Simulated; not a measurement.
# B4Pu2, PBE +U: a self-consistent calculation at fixed positions

Program: an electronic-structure code (development build), plane waves with its own PAW datasets. The cell is a known structure type with other elements put in, at an estimated volume. It was generated, and needn't be a real material.

## Input

Lengths are in Å, energies in eV and positions fractional. Keys for the starting density, mixing and convergence are left out.

```yaml
crystal:
  lattice:
    - [4.84987277, 0.0, 0.0]
    - [0.0, 4.84987277, 0.0]
    - [0.0, 0.0, 3.43000542]
  atoms:
    - { symbol: B, position: [0.313, 0.313, 0.0] }
    - { symbol: B, position: [0.187, 0.813, 0.5] }
    - { symbol: B, position: [0.687, 0.687, 0.0] }
    - { symbol: B, position: [0.813, 0.187, 0.5] }
    - { symbol: Pu, position: [0.0, 0.0, 0.0] }
    - { symbol: Pu, position: [0.5, 0.5, 0.5] }
kpoints:
  mp_grid: { grid: [4, 4, 5], shift: [0.5, 0.5, 0.5] }
magnetization:
  spin_polarized: true
scf:
  occupations: { method: cold, width: 0.0336 }
hamiltonian:
  pseudopotentials: { kind: paw }
  xc: pbe
  hubbard: { projectors: atomic, sites: [{ species: Pu, l: f, u_eff: 4.6 }] }
basis:
  ecutwfc: 420
```

## Result

- Free energy: -30749.8902 eV per cell, -5124.9817 eV per atom (its zero depends on the PAW datasets)
- Energy extrapolated to zero smearing: -30749.8901 eV per cell
- Valence electrons: 44
- k-points at the start of the run: 40 (the crystal's symmetry wasn't imposed)
- Spin: collinear
- Total spin moment of the cell: about 0.0 μB

Electrons near each atom are the smooth valence density's integral over a sphere (radii in Å: B 1.15, Pu 1.40). The spheres may overlap, only waves up to 11 Å⁻¹ are summed, and the values aren't ionic charges. The spin moments are the program's own, from other spheres that don't overlap.

| Atom | Electrons | Spin moment, μB |
|---|---|---|
| B 1 | 3.16 | 0.02 |
| B 2 | 3.16 | -0.02 |
| B 3 | 3.16 | 0.02 |
| B 4 | 3.16 | -0.02 |
| Pu 5 | 14.34 | -4.09 |
| Pu 6 | 14.34 | 4.09 |

Long-wave Fourier components of the smooth valence density, as the integral over the cell of the density times exp(-iG·r), in electrons:

| h k l | d, Å | Re | Im |
|---|---|---|---|
| 1 1 0 | 3.429 | 18.6 | 0.00 |
| 1 -1 0 | 3.429 | 18.6 | 0.00 |
| 0 1 1 | 2.800 | 11.5 | 0.00 |
| 0 1 -1 | 2.800 | 11.5 | 0.00 |
| 1 0 1 | 2.800 | 11.5 | 0.00 |
| 1 0 -1 | 2.800 | 11.5 | 0.00 |
| 1 1 1 | 2.425 | -3.11 | 0.00 |
| 1 1 -1 | 2.425 | -3.11 | 0.00 |
| 1 -1 1 | 2.425 | 3.11 | 0.00 |
| 1 -1 -1 | 2.425 | 3.11 | 0.00 |
| 0 2 0 | 2.425 | 8.08 | 0.00 |
| 2 0 0 | 2.425 | 8.08 | 0.00 |
| 1 2 0 | 2.169 | 1.75 | 0.00 |
| 1 -2 0 | 2.169 | -1.75 | 0.00 |

This state isn't known to be the ground state. An open f shell has many self-consistent states, and a run often ends in a higher one.
